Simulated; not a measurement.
# C4O4, PBE: a self-consistent calculation at fixed positions

Program: an electronic-structure code (development build), plane waves with its own PAW datasets. The cell is strained, with displaced atoms. It was generated, and needn't be a real material.

## Input

Lengths are in Å, energies in eV and positions fractional. Keys for the starting density, mixing and convergence are left out.

```yaml
crystal:
  lattice:
    - [5.66565184, -0.02938399, 0.06801711]
    - [-0.02938399, 5.67842484, -0.01555856]
    - [0.06801711, -0.01555856, 5.75650099]
  atoms:
    - { symbol: C, position: [0.95066747, 0.95560765, 0.96388195] }
    - { symbol: C, position: [0.54951558, 0.04853397, 0.46099796] }
    - { symbol: C, position: [0.46434144, 0.54463809, 0.04402982] }
    - { symbol: C, position: [0.04344933, 0.45621222, 0.54129638] }
    - { symbol: O, position: [0.06353027, 0.06417707, 0.08131601] }
    - { symbol: O, position: [0.43162001, 0.93793318, 0.57721659] }
    - { symbol: O, position: [0.57267202, 0.43852159, 0.93223521] }
    - { symbol: O, position: [0.93557369, 0.56877978, 0.44023522] }
kpoints:
  mp_grid: { grid: [3, 3, 3], shift: [0.0, 0.0, 0.5] }
magnetization:
  spin_polarized: false
scf:
  occupations: { method: fermi_dirac }
  lower_state_search: "off"
hamiltonian:
  pseudopotentials: { kind: paw }
  xc: pbe
basis:
  ecutwfc: 420
```

## Result

- Free energy: -3265.9271 eV per cell, -408.2409 eV per atom (its zero depends on the PAW datasets)
- Energy extrapolated to zero smearing: -3265.9271 eV per cell
- Valence electrons: 40
- k-points at the start of the run: 14
- Spin: not polarised

Electrons near each atom are the smooth valence density's integral over a sphere (radii in Å: C 1.06, O 0.95). The spheres may overlap, only waves up to 11 Å⁻¹ are summed, and the values aren't ionic charges.

| Atom | Electrons |
|---|---|
| C 1 | 4.80 |
| C 2 | 4.78 |
| C 3 | 5.12 |
| C 4 | 5.09 |
| O 5 | 6.01 |
| O 6 | 6.00 |
| O 7 | 6.12 |
| O 8 | 6.11 |

Long-wave Fourier components of the smooth valence density, as its integral over the cell times exp(-iG·r), in electrons:

| h k l | d, Å | Re | Im |
|---|---|---|---|
| 0 0 1 | 5.755 | -0.19 | 0.01 |
| 0 1 0 | 5.678 | 0.02 | 0.10 |
| 1 0 0 | 5.664 | 0.15 | 0.53 |
| 1 0 1 | 4.086 | -0.55 | -4.61 |
| 0 1 -1 | 4.053 | 0.24 | -3.51 |
| 0 1 1 | 4.031 | -0.28 | -4.17 |
| 1 -1 0 | 4.031 | 0.05 | -4.51 |
| 1 0 -1 | 3.990 | -0.28 | 5.50 |
| 1 1 0 | 3.990 | 0.10 | -4.31 |
| 1 -1 1 | 3.334 | 22.6 | -1.65 |
| 1 1 1 | 3.299 | 22.4 | -0.45 |
| 1 -1 -1 | 3.270 | 21.8 | 2.01 |
| 1 1 -1 | 3.259 | 21.9 | -0.52 |
| 0 0 2 | 2.878 | 17.5 | -1.26 |

This state isn't known to be the ground state.
